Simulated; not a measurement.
# La2O2Se, PBE: a self-consistent calculation at fixed positions

Program: an electronic-structure code (development build), plane waves with its own PAW datasets. The cell matches entry 2310832 of the Crystallography Open Database, at 1.043 times its volume per atom.

## Input

Lengths are in Å, energies in eV and positions fractional. Keys for the starting density, mixing and convergence are left out.

```yaml
crystal:
  lattice:
    - [2.063608, 3.574271, 0.0]
    - [-2.063608, 3.574271, 0.0]
    - [0.0, 0.0, 7.22415]
  atoms:
    - { symbol: La, position: [0.3333, 0.3334, 0.29] }
    - { symbol: La, position: [0.6667, 0.6666, 0.71] }
    - { symbol: O, position: [0.3333, 0.3334, 0.62] }
    - { symbol: O, position: [0.6667, 0.6666, 0.38] }
    - { symbol: Se, position: [0.0, 0.0, 0.0] }
kpoints:
  mp_grid: { grid: [5, 5, 3], shift: [0.0, 0.0, 0.0] }
magnetization:
  spin_polarized: false
scf:
  occupations: { method: gaussian, width: 0.0742 }
  lower_state_search: "off"
hamiltonian:
  pseudopotentials: { kind: paw }
  xc: pbe
basis:
  ecutwfc: 420
```

## Result

- Free energy: -19114.6641 eV per cell, -3822.9328 eV per atom (its zero depends on the PAW datasets)
- Energy extrapolated to zero smearing: -19114.6641 eV per cell
- Valence electrons: 50
- k-points at the start of the run: 24
- Spin: not polarised

Electrons near each atom are the smooth valence density's integral over a sphere (radii in Å: La 1.40, O 0.95, Se 1.40). The spheres may overlap, only waves up to 11 Å⁻¹ are summed, and the values aren't ionic charges.

| Atom | Electrons |
|---|---|
| La 1 | 8.23 |
| La 2 | 8.23 |
| O 3 | 5.66 |
| O 4 | 5.66 |
| Se 5 | 15.11 |

Long-wave Fourier components of the smooth valence density, as its integral over the cell times exp(-iG·r), in electrons:

| h k l | d, Å | Re | Im |
|---|---|---|---|
| 0 0 1 | 7.224 | 2.10 | 0.00 |
| 0 0 2 | 3.612 | 3.63 | 0.00 |
| 0 1 0 | 3.574 | 1.80 | 0.00 |
| 1 1 0 | 3.574 | 1.81 | 0.00 |
| 1 0 0 | 3.574 | 1.81 | 0.00 |
| 0 1 1 | 3.204 | 14.2 | 0.00 |
| 0 1 -1 | 3.204 | 18.0 | 0.00 |
| 1 1 1 | 3.204 | 18.0 | 0.00 |
| 1 1 -1 | 3.204 | 14.2 | 0.00 |
| 1 0 1 | 3.204 | 14.2 | 0.00 |
| 1 0 -1 | 3.204 | 18.0 | 0.00 |
| 0 1 2 | 2.541 | 7.50 | 0.00 |
| 0 1 -2 | 2.541 | 16.4 | 0.00 |
| 1 1 2 | 2.541 | 16.4 | 0.00 |

This state isn't known to be the ground state.
